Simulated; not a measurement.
# NiRh2Se4, PBE: a self-consistent calculation at fixed positions

Program: an electronic-structure code (development build), plane waves with its own PAW datasets. The cell is strained, with displaced atoms. It was generated, and needn't be a real material.

## Input

Lengths are in Å, energies in eV and positions fractional. Keys for the starting density, mixing and convergence are left out.

```yaml
crystal:
  lattice:
    - [-7.2e-05, 3.607824, 0.055288]
    - [6.00227, -0.000125, -0.165018]
    - [-2.656375, 1.721884, -5.163815]
  atoms:
    - { symbol: Ni, position: [0.994174, 0.012069, 0.030841] }
    - { symbol: Rh, position: [0.301911, 0.714178, 0.47683] }
    - { symbol: Rh, position: [0.714009, 0.27983, 0.511772] }
    - { symbol: Se, position: [0.358937, 0.984146, 0.250365] }
    - { symbol: Se, position: [0.692333, 0.020028, 0.721687] }
    - { symbol: Se, position: [0.772239, 0.432123, 0.210269] }
    - { symbol: Se, position: [0.116601, 0.519478, 0.752186] }
kpoints:
  mp_grid: { grid: [5, 4, 4], shift: [0.5, 0.5, 0.0] }
magnetization:
  spin_polarized: false
scf:
  occupations: { method: fermi_dirac }
  lower_state_search: "off"
hamiltonian:
  pseudopotentials: { kind: paw }
  xc: pbe
basis:
  ecutwfc: 420
```

## Result

- Free energy: -40521.8335 eV per cell, -5788.8334 eV per atom (its zero depends on the PAW datasets)
- Energy extrapolated to zero smearing: -40521.7678 eV per cell
- Valence electrons: 116
- k-points at the start of the run: 40
- Spin: not polarised

Electrons near each atom are the smooth valence density's integral over a sphere (radii in Å: Ni 1.38, Rh 1.40, Se 1.40). The spheres may overlap, only waves up to 11 Å⁻¹ are summed, and the values aren't ionic charges.

| Atom | Electrons |
|---|---|
| Ni 1 | 18.12 |
| Rh 2 | 16.72 |
| Rh 3 | 16.84 |
| Se 4 | 15.44 |
| Se 5 | 15.25 |
| Se 6 | 15.55 |
| Se 7 | 15.37 |

Long-wave Fourier components of the smooth valence density, as the integral over the cell of the density times exp(-iG·r), in electrons:

| h k l | d, Å | Re | Im |
|---|---|---|---|
| 0 1 0 | 5.418 | 11.5 | -5.76 |
| 0 0 1 | 5.261 | -11.6 | -3.96 |
| 0 1 -1 | 5.003 | 17.1 | 2.52 |
| 1 0 0 | 3.445 | 6.71 | 6.49 |
| 1 0 1 | 3.380 | 18.5 | 8.84 |
| 0 1 1 | 3.155 | 12.4 | -5.68 |
| 1 1 0 | 3.091 | 22.8 | -1.94 |
| 1 -1 1 | 3.085 | 0.77 | -6.33 |
| 0 2 -1 | 2.989 | 18.7 | -0.23 |
| 0 1 -2 | 2.910 | 14.2 | 6.16 |
| 1 -1 0 | 2.752 | -30.5 | 1.73 |
| 0 2 0 | 2.709 | 31.1 | 2.00 |
| 1 1 1 | 2.691 | -40.8 | -13.1 |
| 1 1 -1 | 2.641 | 29.4 | 5.38 |

This state isn't known to be the ground state. Spin polarisation was switched off, and a magnetic state may lie much lower.
